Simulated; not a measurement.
# La4Pb2Zn10, a composed functional: a self-consistent calculation at fixed positions

Program: an electronic-structure code (development build), plane waves with its own PAW datasets. The cell is a slab in vacuum. It was generated, and needn't be a real material.

## Input

Lengths are in Å, energies in eV and positions fractional. Keys for the starting density, mixing and convergence are left out.

```yaml
crystal:
  lattice:
    - [4.410686, 0.0, 0.0]
    - [-0.032976, -8.98748, 0.0]
    - [0.0, 0.0, 23.97448426]
  atoms:
    - { symbol: La, position: [0.285257, 0.753847, 0.6454564] }
    - { symbol: La, position: [0.230747, 0.269199, 0.3545436] }
    - { symbol: La, position: [0.238269, 0.030965, 0.50027898] }
    - { symbol: La, position: [0.253402, 0.489921, 0.51336761] }
    - { symbol: Pb, position: [0.775475, 0.764108, 0.54885271] }
    - { symbol: Pb, position: [0.755418, 0.243382, 0.46686316] }
    - { symbol: Zn, position: [0.238031, 0.870988, 0.3695929] }
    - { symbol: Zn, position: [0.195994, 0.405672, 0.63860897] }
    - { symbol: Zn, position: [0.281534, 0.164332, 0.63209589] }
    - { symbol: Zn, position: [0.246422, 0.597269, 0.37576169] }
    - { symbol: Zn, position: [0.737197, 0.983998, 0.61359378] }
    - { symbol: Zn, position: [0.731436, 0.48607, 0.39258495] }
    - { symbol: Zn, position: [0.709719, 0.049444, 0.39134694] }
    - { symbol: Zn, position: [0.709793, 0.536652, 0.60807736] }
    - { symbol: Zn, position: [0.801096, 0.722297, 0.42899431] }
    - { symbol: Zn, position: [0.749946, 0.258545, 0.56883703] }
kpoints:
  mp_grid: { grid: [4, 2, 1], shift: [0.5, 0.5, 0.0] }
magnetization:
  spin_polarized: false
scf:
  occupations: { method: fermi_dirac }
  lower_state_search: "off"
hamiltonian:
  pseudopotentials: { kind: paw }
  xc:
    exchange: { pbe: { weight: 1.0, kappa: 0.627, mu: 0.1671 } }
    correlation: pbe
efield:
  axis: 3
  dipole_correction: true
basis:
  ecutwfc: 420
```

## Result

- Free energy: -81333.0746 eV per cell, -5083.3172 eV per atom (its zero depends on the PAW datasets)
- Energy extrapolated to zero smearing: -81332.8577 eV per cell
- Valence electrons: 192
- k-points at the start of the run: 4
- Spin: not polarised

Electrons near each atom are the smooth valence density's integral over a sphere (radii in Å: La 1.40, Pb 1.40, Zn 1.40). The spheres may overlap, only waves up to 11 Å⁻¹ are summed, and the values aren't ionic charges.

| Atom | Electrons |
|---|---|
| La 1 | 8.25 |
| La 2 | 8.22 |
| La 3 | 8.22 |
| La 4 | 8.21 |
| Pb 5 | 12.34 |
| Pb 6 | 12.44 |
| Zn 7 | 11.07 |
| Zn 8 | 11.34 |
| Zn 9 | 11.24 |
| Zn 10 | 11.37 |
| Zn 11 | 11.33 |
| Zn 12 | 11.46 |
| Zn 13 | 11.29 |
| Zn 14 | 11.51 |
| Zn 15 | 11.21 |
| Zn 16 | 11.38 |

Long-wave Fourier components of the smooth valence density, as its integral over the cell times exp(-iG·r), in electrons:

| h k l | d, Å | Re | Im |
|---|---|---|---|
| 0 0 1 | 23.974 | -152 | 3.24 |
| 0 0 2 | 11.987 | 58.7 | -3.78 |
| 0 1 0 | 8.988 | -7.42 | -4.73 |
| 0 1 1 | 8.416 | 11.4 | 3.72 |
| 0 1 -1 | 8.416 | -0.72 | 4.24 |
| 0 0 3 | 7.992 | 32.1 | 1.65 |
| 0 1 2 | 7.191 | -10.6 | -2.80 |
| 0 1 -2 | 7.191 | 9.45 | -2.54 |
| 0 0 4 | 5.994 | -73.2 | 0.43 |
| 0 1 3 | 5.972 | 5.03 | 3.60 |
| 0 1 -3 | 5.972 | -13.0 | 1.68 |
| 0 1 4 | 4.987 | 4.46 | -5.94 |
| 0 1 -4 | 4.987 | 7.42 | -3.53 |
| 0 0 5 | 4.795 | 56.6 | 0.33 |

This state isn't known to be the ground state.
